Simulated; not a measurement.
# Sc10Pb6, a composed functional: a self-consistent calculation at fixed positions

Program: an electronic-structure code (development build), plane waves with its own PAW datasets. The cell is strained, with displaced atoms. It was generated, and needn't be a real material.

## Input

Lengths are in Å, energies in eV and positions fractional. Keys for the starting density, mixing and convergence are left out.

```yaml
crystal:
  lattice:
    - [8.628811, -0.11812, 0.110883]
    - [-4.416701, 7.749278, 0.061809]
    - [0.080645, 0.098467, 6.163294]
  atoms:
    - { symbol: Sc, position: [0.345805, 0.673823, 0.003935] }
    - { symbol: Sc, position: [0.659012, 0.330067, 0.4991] }
    - { symbol: Sc, position: [0.672607, 0.347091, 0.98941] }
    - { symbol: Sc, position: [0.328279, 0.664339, 0.493891] }
    - { symbol: Pb, position: [0.605548, 0.006252, 0.246567] }
    - { symbol: Pb, position: [0.601942, 0.604302, 0.758903] }
    - { symbol: Pb, position: [0.996008, 0.604223, 0.256732] }
    - { symbol: Pb, position: [0.393696, 0.000471, 0.745989] }
    - { symbol: Pb, position: [0.399242, 0.393571, 0.254409] }
    - { symbol: Pb, position: [0.990376, 0.391243, 0.736137] }
    - { symbol: Sc, position: [0.240136, 0.000917, 0.249809] }
    - { symbol: Sc, position: [0.238494, 0.232611, 0.742787] }
    - { symbol: Sc, position: [0.994185, 0.239084, 0.26161] }
    - { symbol: Sc, position: [0.759373, 0.00462, 0.743534] }
    - { symbol: Sc, position: [0.76109, 0.756711, 0.248059] }
    - { symbol: Sc, position: [0.993671, 0.763793, 0.751694] }
kpoints:
  mp_grid: { grid: [3, 3, 3], shift: [0.0, 0.0, 0.0] }
magnetization:
  spin_polarized: false
scf:
  occupations: { method: fermi_dirac, width: 0.1292 }
  lower_state_search: "off"
hamiltonian:
  pseudopotentials: { kind: paw }
  xc: { exchange: { b88: 0.53, pbe: 0.47 }, correlation: pbe }
basis:
  ecutwfc: 420
```

## Result

- Free energy: -92969.9638 eV per cell, -5810.6227 eV per atom (its zero depends on the PAW datasets)
- Energy extrapolated to zero smearing: -92969.5783 eV per cell
- Valence electrons: 194
- k-points at the start of the run: 14
- Spin: not polarised

Electrons near each atom are the smooth valence density's integral over a sphere (radii in Å: Sc 1.40, Pb 1.40). The spheres may overlap, only waves up to 11 Å⁻¹ are summed, and the values aren't ionic charges.

| Atom | Electrons |
|---|---|
| Sc 1 | 9.48 |
| Sc 2 | 9.53 |
| Sc 3 | 9.51 |
| Sc 4 | 9.48 |
| Pb 5 | 12.24 |
| Pb 6 | 12.26 |
| Pb 7 | 12.25 |
| Pb 8 | 12.24 |
| Pb 9 | 12.25 |
| Pb 10 | 12.25 |
| Sc 11 | 9.34 |
| Sc 12 | 9.34 |
| Sc 13 | 9.35 |
| Sc 14 | 9.35 |
| Sc 15 | 9.34 |
| Sc 16 | 9.35 |

Long-wave Fourier components of the smooth valence density, as its integral over the cell times exp(-iG·r), in electrons:

| h k l | d, Å | Re | Im |
|---|---|---|---|
| 0 1 0 | 7.685 | -11.7 | -0.76 |
| 1 -1 0 | 7.611 | -11.5 | -2.15 |
| 1 0 0 | 7.434 | -12.6 | 2.06 |
| 0 0 1 | 6.160 | -2.53 | -0.06 |
| 0 1 1 | 4.883 | 0.90 | 3.69 |
| 1 0 1 | 4.835 | -3.20 | 1.84 |
| 1 -1 1 | 4.806 | 2.05 | -0.39 |
| 1 -1 -1 | 4.770 | 1.30 | -1.30 |
| 0 1 -1 | 4.734 | -0.74 | 1.99 |
| 1 0 -1 | 4.656 | -1.46 | 1.61 |
| 1 -2 0 | 4.459 | -8.81 | -0.08 |
| 1 1 0 | 4.352 | -7.14 | -2.21 |
| 2 -1 0 | 4.312 | -8.94 | -0.85 |
| 0 2 0 | 3.843 | -1.64 | -1.22 |

This state isn't known to be the ground state.
